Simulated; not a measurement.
# S8Cr5Tl, a composed functional: a self-consistent calculation at fixed positions

Program: an electronic-structure code (development build), plane waves with its own PAW datasets. The cell is a known structure type with other elements put in, then strained and with its atoms displaced. It was generated, and needn't be a real material.

## Input

Lengths are in Å, energies in eV and positions fractional. Keys for the starting density, mixing and convergence are left out.

```yaml
crystal:
  lattice:
    - [0.065806, 3.55685, 0.109803]
    - [8.70186, -1.607245, -0.033709]
    - [2.100254, -0.222686, -7.972661]
  atoms:
    - { symbol: S, position: [0.976702, 0.872753, 0.653586] }
    - { symbol: S, position: [0.104651, 0.156956, 0.351357] }
    - { symbol: Cr, position: [0.753509, 0.569083, 0.830832] }
    - { symbol: Cr, position: [0.207249, 0.433879, 0.161379] }
    - { symbol: S, position: [0.689159, 0.339413, 0.013295] }
    - { symbol: S, position: [0.31353, 0.663464, 0.978124] }
    - { symbol: Cr, position: [0.161371, 0.310859, 0.536569] }
    - { symbol: Cr, position: [0.827638, 0.707841, 0.481823] }
    - { symbol: S, position: [0.562815, 0.153464, 0.698796] }
    - { symbol: S, position: [0.398529, 0.822191, 0.334217] }
    - { symbol: S, position: [0.304464, 0.526266, 0.667056] }
    - { symbol: S, position: [0.779746, 0.471298, 0.33179] }
    - { symbol: Cr, position: [0.508268, 0.004601, 0.484712] }
    - { symbol: Tl, position: [0.012448, 0.983072, 0.99908] }
kpoints:
  mp_grid: { grid: [5, 2, 3], shift: [0.0, 0.5, 0.0] }
magnetization:
  spin_polarized: false
scf:
  occupations: { method: gaussian, width: 0.2162 }
  lower_state_search: "off"
hamiltonian:
  pseudopotentials: { kind: paw }
  xc: { exchange: b88, correlation: pbe }
basis:
  ecutwfc: 420
```

## Result

- Free energy: -35656.0808 eV per cell, -2546.8629 eV per atom (its zero depends on the PAW datasets)
- Energy extrapolated to zero smearing: -35655.8554 eV per cell
- Valence electrons: 131
- k-points at the start of the run: 15
- Spin: not polarised

Electrons near each atom are the smooth valence density's integral over a sphere (radii in Å: S 1.32, Cr 1.40, Tl 1.40). The spheres may overlap, only waves up to 11 Å⁻¹ are summed, and the values aren't ionic charges.

| Atom | Electrons |
|---|---|
| S 1 | 5.45 |
| S 2 | 5.54 |
| Cr 3 | 13.85 |
| Cr 4 | 13.75 |
| S 5 | 5.43 |
| S 6 | 5.44 |
| Cr 7 | 13.47 |
| Cr 8 | 13.67 |
| S 9 | 5.33 |
| S 10 | 5.57 |
| S 11 | 5.57 |
| S 12 | 5.45 |
| Cr 13 | 13.80 |
| Tl 14 | 11.15 |

Long-wave Fourier components of the smooth valence density, as its integral over the cell times exp(-iG·r), in electrons:

| h k l | d, Å | Re | Im |
|---|---|---|---|
| 0 1 0 | 8.443 | -11.6 | 1.33 |
| 0 0 1 | 7.966 | -19.0 | 1.44 |
| 0 1 1 | 6.707 | -17.4 | -0.46 |
| 0 1 -1 | 5.175 | -5.41 | 0.94 |
| 0 2 0 | 4.222 | 15.5 | 2.99 |
| 0 2 1 | 4.198 | 33.2 | 0.40 |
| 0 1 2 | 4.018 | 4.34 | 5.58 |
| 0 0 2 | 3.983 | 25.5 | 0.77 |
| 1 0 0 | 3.511 | 8.01 | -1.39 |
| 1 -1 0 | 3.437 | 12.2 | -0.19 |
| 0 2 -1 | 3.390 | 3.26 | 0.49 |
| 0 2 2 | 3.354 | 11.1 | 4.45 |
| 1 -1 -1 | 3.295 | -10.3 | -6.44 |
| 0 1 -2 | 3.294 | 29.9 | -1.33 |

This state isn't known to be the ground state.
